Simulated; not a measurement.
# Be2K2F7Pb, r2SCAN: a self-consistent calculation at fixed positions

Program: an electronic-structure code (development build), plane waves with its own PAW datasets. The cell is a crystal's, with a point defect. It was generated, and needn't be a real material.

## Input

Lengths are in Å, energies in eV and positions fractional. Keys for the starting density, mixing and convergence are left out.

```yaml
crystal:
  lattice:
    - [5.354657, 0.011257, -0.014031]
    - [-2.66758, 4.623951, 0.00953]
    - [-2.691655, 1.541199, 6.759939]
  atoms:
    - { symbol: Be, position: [0.414639, 0.597504, 0.213241] }
    - { symbol: Be, position: [0.600771, 0.414244, 0.771651] }
    - { symbol: K, position: [0.184343, 0.786904, 0.610798] }
    - { symbol: K, position: [0.791604, 0.172791, 0.397368] }
    - { symbol: F, position: [0.348552, 0.675203, 0.997543] }
    - { symbol: F, position: [0.683597, 0.329115, 0.01943] }
    - { symbol: Pb, position: [0.003795, 0.011907, 0.005075] }
    - { symbol: F, position: [0.294875, 0.738748, 0.296908] }
    - { symbol: F, position: [0.765412, 0.742756, 0.291225] }
    - { symbol: F, position: [0.75329, 0.306088, 0.706169] }
    - { symbol: F, position: [0.240877, 0.266202, 0.713369] }
    - { symbol: F, position: [0.72429, 0.739276, 0.71037] }
kpoints:
  mp_grid: { grid: [4, 4, 3], shift: [0.0, 0.5, 0.0] }
magnetization:
  spin_polarized: false
scf:
  occupations: { method: methfessel_paxton, width: 0.0289 }
  lower_state_search: "off"
hamiltonian:
  pseudopotentials: { kind: paw }
  xc: r2scan
total_charge: -1
basis:
  ecutwfc: 500
```

## Result

- Free energy: -20867.1756 eV per cell, -1738.9313 eV per atom (its zero depends on the PAW datasets)
- Energy extrapolated to zero smearing: -20867.1756 eV per cell
- Valence electrons: 86
- k-points at the start of the run: 24
- Spin: not polarised

Electrons near each atom are the smooth valence density's integral over a sphere (radii in Å: Be 1.31, K 1.40, F 0.96, Pb 1.40). The spheres may overlap, only waves up to 11 Å⁻¹ are summed, and the values aren't ionic charges.

| Atom | Electrons |
|---|---|
| Be 1 | 4.97 |
| Be 2 | 5.87 |
| K 3 | 7.90 |
| K 4 | 7.92 |
| F 5 | 6.82 |
| F 6 | 6.76 |
| Pb 7 | 11.89 |
| F 8 | 6.80 |
| F 9 | 6.80 |
| F 10 | 6.84 |
| F 11 | 6.79 |
| F 12 | 6.85 |

Long-wave Fourier components of the smooth valence density, as its integral over the cell times exp(-iG·r), in electrons:

| h k l | d, Å | Re | Im |
|---|---|---|---|
| 0 0 1 | 6.752 | 5.21 | 5.61 |
| 1 0 0 | 4.522 | 4.91 | 7.15 |
| 1 -1 -1 | 4.516 | 2.17 | -5.10 |
| 0 1 0 | 4.512 | 3.10 | 6.49 |
| 1 0 -1 | 4.228 | -0.83 | -3.00 |
| 0 1 1 | 4.212 | 11.3 | -5.99 |
| 1 -1 0 | 4.200 | 1.01 | 2.38 |
| 1 -1 -2 | 3.424 | 2.41 | 2.93 |
| 1 0 1 | 3.416 | 1.08 | -0.43 |
| 0 1 -1 | 3.415 | -9.04 | 0.49 |
| 0 0 2 | 3.376 | -4.09 | -4.28 |
| 1 0 -2 | 3.059 | 9.85 | -3.00 |
| 0 1 2 | 3.050 | 6.63 | -3.03 |
| 1 -1 1 | 3.040 | 12.5 | 5.30 |

This state isn't known to be the ground state.
